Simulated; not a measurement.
# Mn2Sn4, r2SCAN: a self-consistent calculation at fixed positions

Program: an electronic-structure code (development build), plane waves with its own PAW datasets. The cell is strained, with displaced atoms. It was generated, and needn't be a real material.

## Input

Lengths are in Å, energies in eV and positions fractional. Keys for the starting density, mixing and convergence are left out.

```yaml
crystal:
  lattice:
    - [0.042773, 0.017807, 5.448122]
    - [3.417997, -3.31928, 2.739353]
    - [3.336299, 3.280356, -2.686953]
  atoms:
    - { symbol: Mn, position: [0.227498, 0.996554, 0.021991] }
    - { symbol: Mn, position: [0.783924, 0.942099, 0.136507] }
    - { symbol: Sn, position: [0.696936, 0.451856, 0.809297] }
    - { symbol: Sn, position: [0.183853, 0.222607, 0.458137] }
    - { symbol: Sn, position: [0.452454, 0.470094, 0.139816] }
    - { symbol: Sn, position: [0.832557, 0.721541, 0.512479] }
kpoints:
  mp_grid: { grid: [4, 4, 4], shift: [0.0, 0.0, 0.0] }
magnetization:
  spin_polarized: false
scf:
  occupations: { method: fermi_dirac, width: 0.1167 }
  lower_state_search: "off"
hamiltonian:
  pseudopotentials: { kind: paw }
  xc: r2scan
basis:
  ecutwfc: 500
```

## Result

- Free energy: -31955.8450 eV per cell, -5325.9742 eV per atom (its zero depends on the PAW datasets)
- Energy extrapolated to zero smearing: -31955.6743 eV per cell
- Valence electrons: 86
- k-points at the start of the run: 36
- Spin: not polarised

Electrons near each atom are the smooth valence density's integral over a sphere (radii in Å: Mn 1.40, Sn 1.40). The spheres may overlap, only waves up to 11 Å⁻¹ are summed, and the values aren't ionic charges.

| Atom | Electrons |
|---|---|
| Mn 1 | 14.52 |
| Mn 2 | 14.43 |
| Sn 3 | 12.36 |
| Sn 4 | 12.46 |
| Sn 5 | 12.46 |
| Sn 6 | 12.56 |

Long-wave Fourier components of the smooth valence density, as its integral over the cell times exp(-iG·r), in electrons:

| h k l | d, Å | Re | Im |
|---|---|---|---|
| 0 1 0 | 4.754 | 3.59 | -0.51 |
| 0 0 1 | 4.699 | 10.5 | -11.7 |
| 1 1 0 | 4.273 | -2.92 | -5.79 |
| 1 0 0 | 4.220 | 0.38 | 6.09 |
| 1 0 -1 | 4.208 | -6.07 | -4.00 |
| 1 1 -1 | 4.192 | 9.53 | -3.25 |
| 0 1 1 | 3.377 | 10.5 | -10.8 |
| 0 1 -1 | 3.308 | 7.96 | 11.6 |
| 2 1 -1 | 2.724 | 2.68 | -20.6 |
| 1 2 0 | 2.655 | -20.6 | -3.22 |
| 1 1 1 | 2.642 | 31.5 | -0.72 |
| 1 -1 -1 | 2.630 | -15.9 | 7.45 |
| 1 2 -1 | 2.619 | -0.60 | -6.53 |
| 1 -1 0 | 2.617 | 26.0 | -10.6 |

This state isn't known to be the ground state.
